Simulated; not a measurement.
# S4Cl4Nb2, PBE: a self-consistent calculation at fixed positions

Program: an electronic-structure code (development build), plane waves with its own PAW datasets. The cell is strained, with displaced atoms. It was generated, and needn't be a real material.

## Input

Lengths are in Å, energies in eV and positions fractional. Keys for the starting density, mixing and convergence are left out.

```yaml
crystal:
  lattice:
    - [-0.807675, 0.007499, 6.12563]
    - [-0.443037, -5.533091, 3.05141]
    - [5.870003, 0.048205, 3.008399]
  atoms:
    - { symbol: S, position: [0.844852, 0.991351, 0.329398] }
    - { symbol: S, position: [0.140942, 7.0e-05, 0.67452] }
    - { symbol: Cl, position: [0.436254, 0.58971, 0.224993] }
    - { symbol: Cl, position: [0.971857, 0.601066, 0.767453] }
    - { symbol: Cl, position: [0.561994, 0.418711, 0.769434] }
    - { symbol: Cl, position: [0.014223, 0.421661, 0.229873] }
    - { symbol: Nb, position: [0.129304, 0.74476, 0.992514] }
    - { symbol: Nb, position: [0.870098, 0.262676, 0.001403] }
    - { symbol: S, position: [0.660784, 0.998276, 0.147287] }
    - { symbol: S, position: [0.349047, 0.998969, 0.856764] }
kpoints:
  mp_grid: { grid: [4, 3, 3], shift: [0.5, 0.5, 0.0] }
magnetization:
  spin_polarized: false
scf:
  occupations: { method: fermi_dirac }
  lower_state_search: "off"
hamiltonian:
  pseudopotentials: { kind: paw }
  xc: pbe
basis:
  ecutwfc: 420
```

## Result

- Free energy: -17040.7403 eV per cell, -1704.0740 eV per atom (its zero depends on the PAW datasets)
- Energy extrapolated to zero smearing: -17040.7402 eV per cell
- Valence electrons: 78
- k-points at the start of the run: 18
- Spin: not polarised

Electrons near each atom are the smooth valence density's integral over a sphere (radii in Å: S 1.32, Cl 1.28, Nb 1.40). The spheres may overlap, only waves up to 11 Å⁻¹ are summed, and the values aren't ionic charges.

| Atom | Electrons |
|---|---|
| S 1 | 5.68 |
| S 2 | 5.54 |
| Cl 3 | 6.26 |
| Cl 4 | 6.26 |
| Cl 5 | 6.26 |
| Cl 6 | 6.26 |
| Nb 7 | 11.51 |
| Nb 8 | 11.42 |
| S 9 | 5.75 |
| S 10 | 5.53 |

Long-wave Fourier components of the smooth valence density, as the integral over the cell of the density times exp(-iG·r), in electrons:

| h k l | d, Å | Re | Im |
|---|---|---|---|
| 0 0 1 | 6.212 | 26.1 | 0.43 |
| 0 1 0 | 5.536 | -2.06 | 1.31 |
| 1 1 0 | 5.157 | 14.9 | 0.23 |
| 1 0 0 | 5.146 | 14.9 | 0.83 |
| 1 0 1 | 4.731 | 14.5 | 0.15 |
| 1 1 1 | 4.696 | 13.9 | 0.21 |
| 0 1 -1 | 4.164 | -1.25 | -0.07 |
| 0 1 1 | 4.104 | -2.28 | 0.30 |
| 1 1 -1 | 3.499 | 3.39 | -1.08 |
| 1 0 -1 | 3.478 | 2.06 | -0.36 |
| 1 2 0 | 3.121 | -12.2 | 0.69 |
| 1 -1 0 | 3.113 | -11.2 | -0.59 |
| 1 0 2 | 3.110 | 8.49 | -0.17 |
| 0 0 2 | 3.106 | -4.67 | 0.28 |

This state isn't known to be the ground state.
